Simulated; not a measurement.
# Ru4Sb4, PBE: a self-consistent calculation at fixed positions

Program: an electronic-structure code (development build), plane waves with its own PAW datasets. The cell matches entry 9009912 of the Crystallography Open Database, at 1.023 times its volume per atom.

## Input

Lengths are in Å, energies in eV and positions fractional. Keys for the starting density, mixing and convergence are left out.

```yaml
crystal:
  lattice:
    - [6.005362, 0.0, 0.0]
    - [0.0, 3.729978, 0.0]
    - [0.0, 0.0, 6.628889]
  atoms:
    - { symbol: Ru, position: [0.0053, 0.25, 0.2037] }
    - { symbol: Ru, position: [0.4947, 0.75, 0.7037] }
    - { symbol: Ru, position: [0.5053, 0.25, 0.2963] }
    - { symbol: Ru, position: [0.9947, 0.75, 0.7963] }
    - { symbol: Sb, position: [0.1992, 0.25, 0.5808] }
    - { symbol: Sb, position: [0.3008, 0.75, 0.0808] }
    - { symbol: Sb, position: [0.6992, 0.25, 0.9192] }
    - { symbol: Sb, position: [0.8008, 0.75, 0.4192] }
kpoints:
  mp_grid: { grid: [3, 5, 3], shift: [0.0, 0.5, 0.0] }
magnetization:
  spin_polarized: false
scf:
  occupations: { method: fermi_dirac, width: 0.0162 }
  lower_state_search: "off"
hamiltonian:
  pseudopotentials: { kind: paw }
  xc: pbe
basis:
  ecutwfc: 420
```

## Result

- Free energy: -49453.4695 eV per cell, -6181.6837 eV per atom (its zero depends on the PAW datasets)
- Energy extrapolated to zero smearing: -49453.4658 eV per cell
- Valence electrons: 124
- k-points at the start of the run: 12
- Spin: not polarised

Electrons near each atom are the smooth valence density's integral over a sphere (radii in Å: Ru 1.40, Sb 1.40). The spheres may overlap, only waves up to 11 Å⁻¹ are summed, and the values aren't ionic charges.

| Atom | Electrons |
|---|---|
| Ru 1 | 15.28 |
| Ru 2 | 15.28 |
| Ru 3 | 15.28 |
| Ru 4 | 15.28 |
| Sb 5 | 13.33 |
| Sb 6 | 13.33 |
| Sb 7 | 13.33 |
| Sb 8 | 13.33 |

Long-wave Fourier components of the smooth valence density, as its integral over the cell times exp(-iG·r), in electrons:

| h k l | d, Å | Re | Im |
|---|---|---|---|
| 1 0 1 | 4.451 | 1.91 | 0.00 |
| 1 0 -1 | 4.451 | 1.91 | 0.00 |
| 0 0 2 | 3.314 | -15.1 | 0.00 |
| 0 1 1 | 3.251 | -21.4 | 0.00 |
| 0 1 -1 | 3.251 | 21.4 | 0.00 |
| 2 0 0 | 3.003 | 10.3 | 0.00 |
| 1 0 2 | 2.902 | -28.4 | 0.00 |
| 1 0 -2 | 2.902 | 28.4 | 0.00 |
| 1 1 1 | 2.859 | 27.8 | 0.00 |
| 1 1 -1 | 2.859 | 27.8 | 0.00 |
| 1 -1 1 | 2.859 | -27.8 | 0.00 |
| 1 -1 -1 | 2.859 | -27.8 | 0.00 |
| 2 0 1 | 2.735 | 7.26 | 0.00 |
| 2 0 -1 | 2.735 | -7.26 | 0.00 |

This state isn't known to be the ground state.
